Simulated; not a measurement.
# O6Ba2B2Ca, a composed functional: a self-consistent calculation at fixed positions

Program: an electronic-structure code (development build), plane waves with its own PAW datasets. The cell is strained, with displaced atoms. It was generated, and needn't be a real material.

## Input

Lengths are in Å, energies in eV and positions fractional. Keys for the starting density, mixing and convergence are left out.

```yaml
crystal:
  lattice:
    - [-0.016603, 5.471405, -0.114822]
    - [4.68817, -2.750429, 0.079828]
    - [-1.553264, 2.862693, -5.838429]
  atoms:
    - { symbol: O, position: [0.278405, 0.380001, 0.823416] }
    - { symbol: O, position: [0.713643, 0.65798, 0.182355] }
    - { symbol: Ba, position: [0.215614, 0.753819, 0.309094] }
    - { symbol: Ba, position: [0.814755, 0.251489, 0.684478] }
    - { symbol: O, position: [0.261952, 0.690137, 0.726433] }
    - { symbol: O, position: [0.257134, 0.209799, 0.278824] }
    - { symbol: O, position: [0.683937, 0.252365, 0.315052] }
    - { symbol: O, position: [0.746021, 0.749828, 0.724509] }
    - { symbol: B, position: [0.440469, 0.659529, 0.756368] }
    - { symbol: B, position: [0.552002, 0.393119, 0.269686] }
    - { symbol: Ca, position: [0.976797, 0.982404, 0.987143] }
kpoints:
  mp_grid: { grid: [4, 4, 3], shift: [0.0, 0.0, 0.5] }
magnetization:
  spin_polarized: false
scf:
  occupations: { method: fermi_dirac }
  lower_state_search: "off"
hamiltonian:
  pseudopotentials: { kind: paw }
  xc: { exchange: { rpbe: 0.46, slater: 0.54 }, correlation: lyp }
basis:
  ecutwfc: 420
```

## Result

- Free energy: -17094.4230 eV per cell, -1554.0385 eV per atom (its zero depends on the PAW datasets)
- Energy extrapolated to zero smearing: -17094.4230 eV per cell
- Valence electrons: 72
- k-points at the start of the run: 26
- Spin: not polarised

Electrons near each atom are the smooth valence density's integral over a sphere (radii in Å: O 0.95, Ba 1.40, B 1.15, Ca 1.40). The spheres may overlap, only waves up to 11 Å⁻¹ are summed, and the values aren't ionic charges.

| Atom | Electrons |
|---|---|
| O 1 | 5.77 |
| O 2 | 5.77 |
| Ba 3 | 7.43 |
| Ba 4 | 7.43 |
| O 5 | 6.07 |
| O 6 | 5.85 |
| O 7 | 5.76 |
| O 8 | 5.83 |
| B 9 | 5.91 |
| B 10 | 4.63 |
| Ca 11 | 8.76 |

Long-wave Fourier components of the smooth valence density, as the integral over the cell of the density times exp(-iG·r), in electrons:

| h k l | d, Å | Re | Im |
|---|---|---|---|
| 0 0 1 | 5.770 | 2.36 | 0.89 |
| 1 -1 1 | 4.610 | -1.00 | 1.27 |
| 0 1 0 | 4.515 | -2.76 | 1.73 |
| 1 0 0 | 4.503 | 2.28 | 0.10 |
| 1 0 1 | 4.199 | 6.03 | 2.96 |
| 0 1 -1 | 4.120 | 9.34 | 5.99 |
| 1 -1 0 | 4.089 | 8.12 | 1.34 |
| 1 -1 2 | 3.255 | 4.40 | -1.34 |
| 0 1 1 | 3.174 | -2.83 | -0.47 |
| 1 0 -1 | 3.132 | 3.26 | -3.10 |
| 0 0 2 | 2.885 | -22.7 | 3.39 |
| 1 0 2 | 2.837 | 18.3 | 1.36 |
| 0 1 -2 | 2.786 | 2.40 | -2.26 |
| 1 -1 -1 | 2.746 | 23.2 | 1.68 |

This state isn't known to be the ground state.
